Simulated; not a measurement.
# Ag3Cd, PBE: a self-consistent calculation at fixed positions

Program: an electronic-structure code (development build), plane waves with its own PAW datasets. The cell is a known structure type with other elements put in, at an estimated volume. It was generated, and needn't be a real material.

## Input

Lengths are in Å, energies in eV and positions fractional. Keys for the starting density, mixing and convergence are left out.

```yaml
crystal:
  lattice:
    - [4.243826, 0.0, 0.0]
    - [0.0, 4.243826, 0.0]
    - [0.0, 0.0, 4.243826]
  atoms:
    - { symbol: Ag, position: [0.0, 0.5, 0.5] }
    - { symbol: Ag, position: [0.5, 0.0, 0.5] }
    - { symbol: Ag, position: [0.5, 0.5, 0.0] }
    - { symbol: Cd, position: [0.0, 0.0, 0.0] }
kpoints:
  mp_grid: { grid: [4, 4, 4], shift: [0.0, 0.0, 0.0] }
magnetization:
  spin_polarized: false
scf:
  occupations: { method: fermi_dirac }
  lower_state_search: "off"
hamiltonian:
  pseudopotentials: { kind: paw }
  xc: pbe
basis:
  ecutwfc: 420
```

## Result

- Free energy: -31026.3835 eV per cell, -7756.5959 eV per atom (its zero depends on the PAW datasets)
- Energy extrapolated to zero smearing: -31026.3633 eV per cell
- Valence electrons: 77
- k-points at the start of the run: 10
- Spin: not polarised

Electrons near each atom are the smooth valence density's integral over a sphere (radii in Å: Ag 1.40, Cd 1.40). The spheres may overlap, only waves up to 11 Å⁻¹ are summed, and the values aren't ionic charges.

| Atom | Electrons |
|---|---|
| Ag 1 | 18.01 |
| Ag 2 | 18.01 |
| Ag 3 | 18.01 |
| Cd 4 | 18.73 |

Long-wave Fourier components of the smooth valence density, as its integral over the cell times exp(-iG·r), in electrons:

| h k l | d, Å | Re | Im |
|---|---|---|---|
| 0 0 1 | 4.244 | 0.79 | 0.00 |
| 0 1 0 | 4.244 | 0.79 | 0.00 |
| 1 0 0 | 4.244 | 0.79 | 0.00 |
| 0 1 1 | 3.001 | 0.83 | 0.00 |
| 0 1 -1 | 3.001 | 0.83 | 0.00 |
| 1 0 1 | 3.001 | 0.83 | 0.00 |
| 1 0 -1 | 3.001 | 0.83 | 0.00 |
| 1 1 0 | 3.001 | 0.83 | 0.00 |
| 1 -1 0 | 3.001 | 0.83 | 0.00 |
| 1 1 1 | 2.450 | 43.2 | 0.00 |
| 1 1 -1 | 2.450 | 43.2 | 0.00 |
| 1 -1 1 | 2.450 | 43.2 | 0.00 |
| 1 -1 -1 | 2.450 | 43.2 | 0.00 |
| 0 0 2 | 2.122 | 37.0 | 0.00 |

This state isn't known to be the ground state.
